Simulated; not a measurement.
# MnBi2Te4, ωPBEh: a self-consistent calculation at fixed positions

Program: an electronic-structure code (development build), plane waves with its own PAW datasets. The cell matches entry 7210230 of the Crystallography Open Database, at 1.034 times its volume per atom.

## Input

Lengths are in Å, energies in eV and positions fractional. Keys for the starting density, mixing and convergence are left out.

```yaml
crystal:
  lattice:
    - [2.190977, 3.794879, 0.0]
    - [-2.190977, 3.794879, 0.0]
    - [0.0, -2.529919, 13.788609]
  atoms:
    - { symbol: Mn, position: [0.0, 0.0, 0.0] }
    - { symbol: Bi, position: [0.4249, 0.4249, 0.2747] }
    - { symbol: Bi, position: [0.5751, 0.5751, 0.7253] }
    - { symbol: Te, position: [0.1333, 0.1333, 0.3999] }
    - { symbol: Te, position: [0.8667, 0.8667, 0.6001] }
    - { symbol: Te, position: [0.2944, 0.2944, 0.8832] }
    - { symbol: Te, position: [0.7056, 0.7056, 0.1168] }
kpoints:
  mp_grid: { grid: [3, 3, 1], shift: [0, 0, 0] }
magnetization:
  spin_polarized: false
scf:
  occupations: { method: gaussian, width: 0.0273 }
hamiltonian:
  pseudopotentials: { kind: paw }
  xc: wpbeh
basis:
  ecutwfc: 420
```

## Result

The hybrid ran on the mesh above. Its free energy and density were then corrected to a 5×5×2 mesh, by adding the change that a PBE run showed between the two meshes.

- Free energy: -56595.6008 eV per cell, -8085.0858 eV per atom (its zero depends on the PAW datasets)
- Valence electrons: 109
- k-points at the start of the run: 4
- Spin: not polarised

Electrons near each atom are the smooth valence density's integral over a sphere (radii in Å: Mn 1.40, Bi 1.40, Te 1.40). The spheres may overlap, only waves up to 11 Å⁻¹ are summed, and the values aren't ionic charges.

| Atom | Electrons |
|---|---|
| Mn 1 | 13.85 |
| Bi 2 | 12.62 |
| Bi 3 | 12.62 |
| Te 4 | 14.03 |
| Te 5 | 14.03 |
| Te 6 | 14.06 |
| Te 7 | 14.06 |

Long-wave Fourier components of the smooth valence density, as its integral over the cell times exp(-iG·r), in electrons:

| h k l | d, Å | Re | Im |
|---|---|---|---|
| 0 0 1 | 13.789 | 8.21 | 0.00 |
| 0 0 2 | 6.894 | 0.94 | 0.00 |
| 0 0 3 | 4.596 | 15.4 | 0.00 |
| 0 1 0 | 3.779 | 3.28 | 0.00 |
| 1 0 0 | 3.779 | 3.28 | 0.00 |
| 1 1 -1 | 3.779 | 3.27 | 0.00 |
| 0 1 -1 | 3.733 | 1.67 | 0.00 |
| 1 0 -1 | 3.733 | 1.67 | 0.00 |
| 1 1 0 | 3.733 | 1.68 | 0.00 |
| 0 1 1 | 3.563 | -5.94 | 0.00 |
| 1 0 1 | 3.563 | -5.94 | 0.00 |
| 1 1 -2 | 3.563 | -5.96 | 0.00 |
| 0 1 -2 | 3.449 | -7.36 | 0.00 |
| 1 0 -2 | 3.449 | -7.36 | 0.00 |

This state isn't known to be the ground state.
